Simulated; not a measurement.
# C2Cr2, PBE: a self-consistent calculation at fixed positions

Program: an electronic-structure code (development build), plane waves with its own PAW datasets. The system is an isolated atom, molecule or cluster in a periodic box.

## Input

Lengths are in Å, energies in eV and positions fractional. Keys for the starting density, mixing and convergence are left out.

```yaml
crystal:
  lattice:
    - [16.283996, 0.0, 0.0]
    - [0.0, 16.283996, 0.0]
    - [0.0, 0.0, 16.283996]
  atoms:
    - { symbol: C, position: [0.435201249, 0.496823523, 0.373771241] }
    - { symbol: C, position: [0.570311238, 0.467339303, 0.571932558] }
    - { symbol: Cr, position: [0.5, 0.5, 0.5], spin: 3 }
    - { symbol: Cr, position: [0.5, 0.5, 0.643865116], spin: 3 }
kpoints:
  mp_grid: { grid: [1, 1, 1], shift: [0.0, 0.0, 0.0] }
magnetization:
  spin_polarized: true
scf:
  occupations: { method: fermi_dirac }
hamiltonian:
  pseudopotentials: { kind: paw }
  xc: pbe
basis:
  ecutwfc: 420
```

## Result

- Free energy: -7242.2549 eV per cell, -1810.5637 eV per atom (its zero depends on the PAW datasets)
- Energy extrapolated to zero smearing: -7242.1805 eV per cell
- Valence electrons: 36
- k-points at the start of the run: 1
- Spin: collinear
- Total spin moment of the cell: about -2.0 μB

Electrons near each atom are the smooth valence density's integral over a sphere (radii in Å: C 1.06, Cr 1.40). The spheres may overlap, only waves up to 11 Å⁻¹ are summed, and the values aren't ionic charges. The spin moments are the program's own, from other spheres that don't overlap.

| Atom | Electrons | Spin moment, μB |
|---|---|---|
| C 1 | 3.07 | -1.53 |
| C 2 | 3.96 | -0.03 |
| Cr 3 | 13.57 | -1.80 |
| Cr 4 | 13.54 | 2.12 |

Long-wave Fourier components of the smooth valence density, as its integral over the cell times exp(-iG·r), in electrons:

| h k l | d, Å | Re | Im |
|---|---|---|---|
| 0 0 1 | 16.284 | -28.6 | 9.47 |
| 0 1 0 | 16.284 | -35.3 | -0.94 |
| 1 0 0 | 16.284 | -34.6 | 0.17 |
| 0 1 1 | 11.514 | 28.4 | -8.49 |
| 0 1 -1 | 11.514 | 27.7 | 10.1 |
| 1 0 1 | 11.514 | 25.6 | -9.85 |
| 1 0 -1 | 11.514 | 29.5 | 8.94 |
| 1 1 0 | 11.514 | 34.2 | 0.70 |
| 1 -1 0 | 11.514 | 33.6 | -0.98 |
| 1 1 1 | 9.402 | -25.7 | 9.10 |
| 1 1 -1 | 9.402 | -28.9 | -9.70 |
| 1 -1 1 | 9.402 | -24.5 | 10.2 |
| 1 -1 -1 | 9.402 | -28.9 | -7.92 |
| 0 0 2 | 8.142 | 12.4 | -12.0 |

This state isn't known to be the ground state.
